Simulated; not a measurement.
# LaO6N3, r2SCAN: a self-consistent calculation at fixed positions

Program: an electronic-structure code (development build), plane waves with its own PAW datasets. The cell is disordered. It was generated, and needn't be a real material.

## Input

Lengths are in Å, energies in eV and positions fractional. Keys for the starting density, mixing and convergence are left out.

```yaml
crystal:
  lattice:
    - [5.704782, -1.71345, -0.099391]
    - [0.283863, 4.798009, 0.353485]
    - [-0.83655, 0.358522, 5.350007]
  atoms:
    - { symbol: La, position: [0.62566, 0.756004, 0.900493] }
    - { symbol: O, position: [0.798457, 0.233837, 0.274483] }
    - { symbol: O, position: [0.078246, 0.627706, 0.243857] }
    - { symbol: O, position: [0.242558, 0.255865, 0.599105] }
    - { symbol: O, position: [0.914868, 0.867939, 0.424562] }
    - { symbol: O, position: [0.317162, 0.154446, 0.007076] }
    - { symbol: O, position: [0.020122, 0.299192, 0.013031] }
    - { symbol: "N", position: [0.88451, 0.431774, 0.610913] }
    - { symbol: "N", position: [0.330878, 0.978574, 0.381446] }
    - { symbol: "N", position: [0.121891, 0.846132, 0.771095] }
kpoints:
  mp_grid: { grid: [3, 4, 4], shift: [0.0, 0.0, 0.0] }
magnetization:
  spin_polarized: false
scf:
  occupations: { method: fermi_dirac }
  lower_state_search: "off"
hamiltonian:
  pseudopotentials: { kind: paw }
  xc: r2scan
basis:
  ecutwfc: 500
```

## Result

- Free energy: -10795.1666 eV per cell, -1079.5167 eV per atom (its zero depends on the PAW datasets)
- Energy extrapolated to zero smearing: -10795.0715 eV per cell
- Valence electrons: 62
- k-points at the start of the run: 26
- Spin: not polarised

Electrons near each atom are the smooth valence density's integral over a sphere (radii in Å: La 1.40, O 0.95, N 1.02). The spheres may overlap, only waves up to 11 Å⁻¹ are summed, and the values aren't ionic charges.

| Atom | Electrons |
|---|---|
| La 1 | 7.80 |
| O 2 | 5.23 |
| O 3 | 5.17 |
| O 4 | 5.19 |
| O 5 | 5.22 |
| O 6 | 5.25 |
| O 7 | 5.18 |
| N 8 | 4.09 |
| N 9 | 4.07 |
| N 10 | 4.13 |

Long-wave Fourier components of the smooth valence density, as its integral over the cell times exp(-iG·r), in electrons:

| h k l | d, Å | Re | Im |
|---|---|---|---|
| 1 0 0 | 5.722 | 13.7 | -4.38 |
| 0 0 1 | 5.313 | 0.90 | -2.41 |
| 0 1 0 | 4.670 | 4.52 | -3.48 |
| 1 0 -1 | 4.244 | -7.58 | 3.93 |
| 1 -1 0 | 4.067 | -0.61 | -3.86 |
| 0 1 1 | 3.677 | -3.43 | -2.71 |
| 1 0 1 | 3.618 | -1.71 | -5.17 |
| 1 -1 -1 | 3.578 | 1.28 | -3.72 |
| 0 1 -1 | 3.360 | 0.71 | -0.52 |
| 1 1 0 | 3.291 | -9.36 | -5.47 |
| 1 -1 1 | 2.966 | 0.67 | 14.1 |
| 2 0 0 | 2.861 | -3.10 | 3.19 |
| 1 1 -1 | 2.833 | -9.22 | -1.45 |
| 1 1 1 | 2.764 | 1.66 | -9.04 |

This state isn't known to be the ground state.
